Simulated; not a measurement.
# O8Eu4, r2SCAN +U: a self-consistent calculation at fixed positions

Program: an electronic-structure code (development build), plane waves with its own PAW datasets. The cell is a known structure type with other elements put in, at an estimated volume. It was generated, and needn't be a real material.

## Input

Lengths are in Å, energies in eV and positions fractional. Keys for the starting density, mixing and convergence are left out.

```yaml
crystal:
  lattice:
    - [6.353173, 0.0, 0.0]
    - [0.0, 6.429004, 0.0]
    - [-3.085434, 0.0, 5.649701]
  atoms:
    - { symbol: O, position: [0.453, 0.402, 0.256] }
    - { symbol: O, position: [0.547, 0.902, 0.244] }
    - { symbol: O, position: [0.547, 0.598, 0.744] }
    - { symbol: O, position: [0.453, 0.098, 0.756] }
    - { symbol: Eu, position: [0.238, 0.1286, 0.9848] }
    - { symbol: Eu, position: [0.762, 0.6286, 0.5152] }
    - { symbol: Eu, position: [0.762, 0.8714, 0.0152] }
    - { symbol: Eu, position: [0.238, 0.3714, 0.4848] }
    - { symbol: O, position: [0.994, 0.165, 0.172] }
    - { symbol: O, position: [0.006, 0.665, 0.328] }
    - { symbol: O, position: [0.006, 0.835, 0.828] }
    - { symbol: O, position: [0.994, 0.335, 0.672] }
kpoints:
  mp_grid: { grid: [3, 3, 3], shift: [0.0, 0.0, 0.0] }
magnetization:
  spin_polarized: false
scf:
  occupations: { method: fermi_dirac }
hamiltonian:
  pseudopotentials: { kind: paw }
  xc: r2scan
  hubbard:
    projectors: all-electron-ortho-atomic
    sites: [{ species: Eu, l: f, u_eff: 5.1 }]
basis:
  ecutwfc: 500
```

## Result

- Free energy: -39644.8853 eV per cell, -3303.7404 eV per atom (its zero depends on the PAW datasets)
- Energy extrapolated to zero smearing: -39644.5811 eV per cell
- Valence electrons: 116
- k-points at the start of the run: 10
- Spin: not polarised

Electrons near each atom are the smooth valence density's integral over a sphere (radii in Å: O 0.95, Eu 1.40). The spheres may overlap, only waves up to 11 Å⁻¹ are summed, and the values aren't ionic charges.

| Atom | Electrons |
|---|---|
| O 1 | 5.52 |
| O 2 | 5.52 |
| O 3 | 5.52 |
| O 4 | 5.52 |
| Eu 5 | 14.62 |
| Eu 6 | 14.62 |
| Eu 7 | 14.62 |
| Eu 8 | 14.62 |
| O 9 | 5.59 |
| O 10 | 5.59 |
| O 11 | 5.59 |
| O 12 | 5.59 |

Eigenvalues of the Hubbard occupation matrices (for one spin):

- Eu 5 4f: 0.01 0.01 0.02 0.03 0.98 0.99 0.99
- Eu 6 4f: 0.01 0.01 0.02 0.03 0.98 0.99 0.99
- Eu 7 4f: 0.01 0.01 0.02 0.03 0.98 0.99 0.99
- Eu 8 4f: 0.01 0.01 0.02 0.03 0.98 0.99 0.99

Long-wave Fourier components of the smooth valence density, as its integral over the cell times exp(-iG·r), in electrons:

| h k l | d, Å | Re | Im |
|---|---|---|---|
| 1 0 0 | 5.576 | 5.15 | 0.00 |
| 0 1 1 | 4.244 | 39.0 | 0.00 |
| 0 1 -1 | 4.244 | 39.0 | 0.00 |
| 1 1 0 | 4.212 | -37.5 | 0.00 |
| 1 -1 0 | 4.212 | 37.5 | 0.00 |
| 1 1 -1 | 4.179 | -1.59 | 0.00 |
| 1 -1 -1 | 4.179 | -1.59 | 0.00 |
| 1 0 -2 | 3.217 | 1.81 | 0.00 |
| 0 2 0 | 3.215 | -4.69 | 0.00 |
| 1 1 1 | 2.910 | 12.6 | 0.00 |
| 1 -1 1 | 2.910 | 12.6 | 0.00 |
| 1 1 -2 | 2.877 | -10.3 | 0.00 |
| 1 -1 -2 | 2.877 | 10.3 | 0.00 |
| 2 1 -1 | 2.848 | -13.0 | 0.00 |

This state isn't known to be the ground state.
